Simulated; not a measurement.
# Ge4Ce2, PBE: a self-consistent calculation at fixed positions

Program: an electronic-structure code (development build), plane waves with its own PAW datasets. The cell matches entry 1529991 of the Crystallography Open Database, at 1.002 times its volume per atom.

## Input

Lengths are in Å, energies in eV and positions fractional. Keys for the starting density, mixing and convergence are left out.

```yaml
crystal:
  lattice:
    - [0.0, 4.212207, 0.0]
    - [4.212207, 0.0, 0.0]
    - [2.106104, 2.106104, -7.094718]
  atoms:
    - { symbol: Ge, position: [0.415, 0.415, 0.17] }
    - { symbol: Ge, position: [0.165, 0.665, 0.67] }
    - { symbol: Ge, position: [0.335, 0.835, 0.33] }
    - { symbol: Ge, position: [0.585, 0.585, 0.83] }
    - { symbol: Ce, position: [0.0, 0.0, 0.0] }
    - { symbol: Ce, position: [0.75, 0.25, 0.5] }
kpoints:
  mp_grid: { grid: [5, 5, 3], shift: [0.5, 0.5, 0.5] }
magnetization:
  spin_polarized: false
scf:
  occupations: { method: fermi_dirac }
  lower_state_search: "off"
hamiltonian:
  pseudopotentials: { kind: paw }
  xc: pbe
basis:
  ecutwfc: 420
```

## Result

- Free energy: -30334.3686 eV per cell, -5055.7281 eV per atom (its zero depends on the PAW datasets)
- Energy extrapolated to zero smearing: -30334.1903 eV per cell
- Valence electrons: 80
- k-points at the start of the run: 24
- Spin: not polarised

Electrons near each atom are the smooth valence density's integral over a sphere (radii in Å: Ge 1.40, Ce 1.40). The spheres may overlap, only waves up to 11 Å⁻¹ are summed, and the values aren't ionic charges.

| Atom | Electrons |
|---|---|
| Ge 1 | 13.28 |
| Ge 2 | 13.28 |
| Ge 3 | 13.28 |
| Ge 4 | 13.28 |
| Ce 5 | 9.41 |
| Ce 6 | 9.41 |

Long-wave Fourier components of the smooth valence density, as its integral over the cell times exp(-iG·r), in electrons:

| h k l | d, Å | Re | Im |
|---|---|---|---|
| 0 1 0 | 4.038 | -12.4 | 12.4 |
| 0 1 1 | 4.038 | -12.4 | -12.4 |
| 1 0 0 | 4.038 | -12.4 | -12.4 |
| 1 0 1 | 4.038 | -12.4 | 12.4 |
| 0 0 2 | 3.547 | -11.0 | 0.00 |
| 0 1 2 | 3.146 | 5.50 | -5.50 |
| 1 0 2 | 3.146 | 5.50 | 5.50 |
| 1 0 -1 | 3.146 | 5.51 | -5.51 |
| 0 1 -1 | 3.146 | 5.51 | 5.51 |
| 1 -1 1 | 2.746 | 25.3 | 0.00 |
| 1 -1 -1 | 2.746 | 25.3 | 0.00 |
| 1 1 0 | 2.746 | 25.3 | 0.00 |
| 1 1 2 | 2.746 | 25.3 | 0.00 |
| 0 1 3 | 2.354 | 17.4 | 17.4 |

This state isn't known to be the ground state.
